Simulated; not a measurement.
# AgMgAs, a composed functional: a self-consistent calculation at fixed positions

Program: an electronic-structure code (development build), plane waves with its own PAW datasets. The cell matches entry 1509198 of the Crystallography Open Database, at 1.017 times its volume per atom.

## Input

Lengths are in Å, energies in eV and positions fractional. Keys for the starting density, mixing and convergence are left out.

```yaml
crystal:
  lattice:
    - [0.0, 3.137371, 3.137371]
    - [3.137371, 0.0, 3.137371]
    - [3.137371, 3.137371, 0.0]
  atoms:
    - { symbol: Ag, position: [0.25, 0.25, 0.25] }
    - { symbol: Mg, position: [0.0, 0.0, 0.0] }
    - { symbol: As, position: [0.5, 0.5, 0.5] }
kpoints:
  mp_grid: { grid: [3, 3, 3], shift: [0, 0, 0] }
magnetization:
  spin_polarized: false
scf:
  occupations: { method: fermi_dirac }
hamiltonian:
  pseudopotentials: { kind: paw }
  xc:
    exchange: pbe
    correlation: pbe
    exx: { coeff: 0.477, omega: 0.165 }
basis:
  ecutwfc: 420
```

## Result

The hybrid ran on the mesh above. Its free energy and density were then corrected to a 5×5×5 mesh, by adding the change that a PBE run showed between the two meshes.

- Free energy: -14380.3607 eV per cell, -4793.4536 eV per atom (its zero depends on the PAW datasets)
- Valence electrons: 44
- k-points at the start of the run: 4
- Spin: not polarised

Electrons near each atom are the smooth valence density's integral over a sphere (radii in Å: Ag 1.40, Mg 1.40, As 1.40). The spheres may overlap, only waves up to 11 Å⁻¹ are summed, and the values aren't ionic charges.

| Atom | Electrons |
|---|---|
| Ag 1 | 18.27 |
| Mg 2 | 8.83 |
| As 3 | 14.09 |

Long-wave Fourier components of the smooth valence density, as its integral over the cell times exp(-iG·r), in electrons:

| h k l | d, Å | Re | Im |
|---|---|---|---|
| 0 1 0 | 3.623 | -3.71 | -14.2 |
| 1 0 0 | 3.623 | -3.71 | -14.2 |
| 1 1 1 | 3.623 | -3.71 | 14.2 |
| 0 0 1 | 3.623 | -3.71 | -14.2 |
| 0 1 1 | 3.137 | 4.44 | 0.00 |
| 1 0 1 | 3.137 | 4.44 | 0.00 |
| 1 1 0 | 3.137 | 4.44 | 0.00 |
| 0 1 -1 | 2.219 | 23.5 | 0.00 |
| 1 0 -1 | 2.219 | 23.5 | 0.00 |
| 1 2 1 | 2.219 | 23.5 | 0.00 |
| 1 -1 0 | 2.219 | 23.5 | 0.00 |
| 2 1 1 | 2.219 | 23.5 | 0.00 |
| 1 1 2 | 2.219 | 23.5 | 0.00 |
| 0 2 1 | 1.892 | -1.12 | 7.68 |

This state isn't known to be the ground state.
